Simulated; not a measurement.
# Ca2H2I2, PBE: a self-consistent calculation at fixed positions

Program: an electronic-structure code (development build), plane waves with its own PAW datasets. The cell is strained, with displaced atoms. It was generated, and needn't be a real material.

## Input

Lengths are in Å, energies in eV and positions fractional. Keys for the starting density, mixing and convergence are left out.

```yaml
crystal:
  lattice:
    - [4.02471, -0.004528, -0.004875]
    - [-0.004528, 3.995249, -0.007216]
    - [-0.010706, -0.015848, 8.830966]
  atoms:
    - { symbol: Ca, position: [0.005981, 0.500784, 0.15793] }
    - { symbol: Ca, position: [0.473956, 0.95268, 0.830835] }
    - { symbol: H, position: [0.044466, 0.990091, 0.999092] }
    - { symbol: H, position: [0.533075, 0.552075, 0.997469] }
    - { symbol: I, position: [0.943095, 0.516226, 0.679149] }
    - { symbol: I, position: [0.535459, 0.960552, 0.328436] }
kpoints:
  mp_grid: { grid: [5, 5, 2], shift: [0.5, 0.5, 0.0] }
magnetization:
  spin_polarized: false
scf:
  occupations: { method: cold, width: 0.0214 }
  lower_state_search: "off"
hamiltonian:
  pseudopotentials: { kind: paw }
  xc: pbe
basis:
  ecutwfc: 420
```

## Result

- Free energy: -18697.4192 eV per cell, -3116.2365 eV per atom (its zero depends on the PAW datasets)
- Energy extrapolated to zero smearing: -18697.4192 eV per cell
- Valence electrons: 56
- k-points at the start of the run: 26
- Spin: not polarised

Electrons near each atom are the smooth valence density's integral over a sphere (radii in Å: Ca 1.40, H 0.66, I 1.40). The spheres may overlap, only waves up to 11 Å⁻¹ are summed, and the values aren't ionic charges.

| Atom | Electrons |
|---|---|
| Ca 1 | 8.38 |
| Ca 2 | 8.45 |
| H 3 | 0.64 |
| H 4 | 0.64 |
| I 5 | 15.20 |
| I 6 | 15.18 |

Long-wave Fourier components of the smooth valence density, as its integral over the cell times exp(-iG·r), in electrons:

| h k l | d, Å | Re | Im |
|---|---|---|---|
| 0 0 1 | 8.831 | -2.93 | 0.68 |
| 0 0 2 | 4.415 | -20.2 | 0.33 |
| 1 0 0 | 4.025 | -0.42 | 5.72 |
| 0 1 0 | 3.995 | -0.56 | 6.78 |
| 1 0 -1 | 3.666 | 1.81 | -12.9 |
| 1 0 1 | 3.659 | 0.37 | 5.45 |
| 0 1 -1 | 3.645 | -0.66 | 9.32 |
| 0 1 1 | 3.635 | -1.01 | -10.5 |
| 1 0 -2 | 2.978 | -1.33 | 22.3 |
| 1 0 2 | 2.971 | 1.60 | -28.2 |
| 0 1 -2 | 2.968 | 3.01 | -28.1 |
| 0 1 2 | 2.957 | -2.24 | 22.8 |
| 0 0 3 | 2.944 | 10.1 | -2.54 |
| 1 -1 0 | 2.839 | -26.3 | 0.81 |

This state isn't known to be the ground state.
